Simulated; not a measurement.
# Si2Mn2Np, r2SCANh: a self-consistent calculation at fixed positions

Program: an electronic-structure code (development build), plane waves with its own PAW datasets. The cell is a known structure type with other elements put in, at an estimated volume. It was generated, and needn't be a real material.

## Input

Lengths are in Å, energies in eV and positions fractional. Keys for the starting density, mixing and convergence are left out.

```yaml
crystal:
  lattice:
    - [0.0, 3.862147, 0.0]
    - [3.862147, 0.0, 0.0]
    - [1.931073, 1.931073, -5.146084]
  atoms:
    - { symbol: Si, position: [0.375, 0.375, 0.25], spin: 0.0 }
    - { symbol: Si, position: [0.625, 0.625, 0.75], spin: 0.0 }
    - { symbol: Mn, position: [0.75, 0.25, 0.5], spin: 4.5 }
    - { symbol: Mn, position: [0.25, 0.75, 0.5], spin: -4.5 }
    - { symbol: Np, position: [0.0, 0.0, 0.0], spin: 3.0 }
kpoints:
  mp_grid: { grid: [5, 5, 4], shift: [0, 0, 0] }
magnetization:
  spin_polarized: true
scf:
  occupations: { method: fermi_dirac, width: 0.0227 }
hamiltonian:
  pseudopotentials: { kind: paw }
  xc: r2scanh
basis:
  ecutwfc: 500
```

## Result

- Free energy: -23656.1787 eV per cell, -4731.2357 eV per atom (its zero depends on the PAW datasets)
- Energy extrapolated to zero smearing: -23656.1783 eV per cell
- Valence electrons: 53
- k-points at the start of the run: 33
- Spin: collinear
- Total spin moment of the cell: about 3.5 μB

Electrons near each atom are the smooth valence density's integral over a sphere (radii in Å: Si 1.40, Mn 1.40, Np 1.40). The spheres may overlap, only waves up to 11 Å⁻¹ are summed, and the values aren't ionic charges. The spin moments are the program's own, from other spheres that don't overlap.

| Atom | Electrons | Spin moment, μB |
|---|---|---|
| Si 1 | 4.01 | -0.05 |
| Si 2 | 4.01 | -0.05 |
| Mn 3 | 14.98 | 2.97 |
| Mn 4 | 14.95 | -3.24 |
| Np 5 | 12.13 | 3.59 |

Long-wave Fourier components of the smooth valence density, as the integral over the cell of the density times exp(-iG·r), in electrons:

| h k l | d, Å | Re | Im |
|---|---|---|---|
| 0 0 1 | 5.146 | -15.2 | 0.00 |
| 0 1 0 | 3.616 | 5.83 | -0.02 |
| 1 0 0 | 3.616 | 5.83 | 0.02 |
| 0 1 1 | 3.616 | 5.82 | 0.02 |
| 1 0 1 | 3.616 | 5.82 | -0.02 |
| 1 -1 0 | 2.731 | -12.3 | 0.01 |
| 1 1 1 | 2.731 | -12.3 | 0.00 |
| 0 0 2 | 2.573 | 22.3 | 0.00 |
| 0 1 -1 | 2.565 | 6.03 | -0.01 |
| 1 0 -1 | 2.565 | 6.03 | 0.01 |
| 0 1 2 | 2.565 | 6.02 | 0.00 |
| 1 0 2 | 2.565 | 6.02 | 0.00 |
| 1 1 0 | 2.412 | 22.2 | 0.00 |
| 1 -1 1 | 2.412 | 22.2 | 0.02 |

This state isn't known to be the ground state. An open f shell has many self-consistent states, and a run often ends in a higher one.
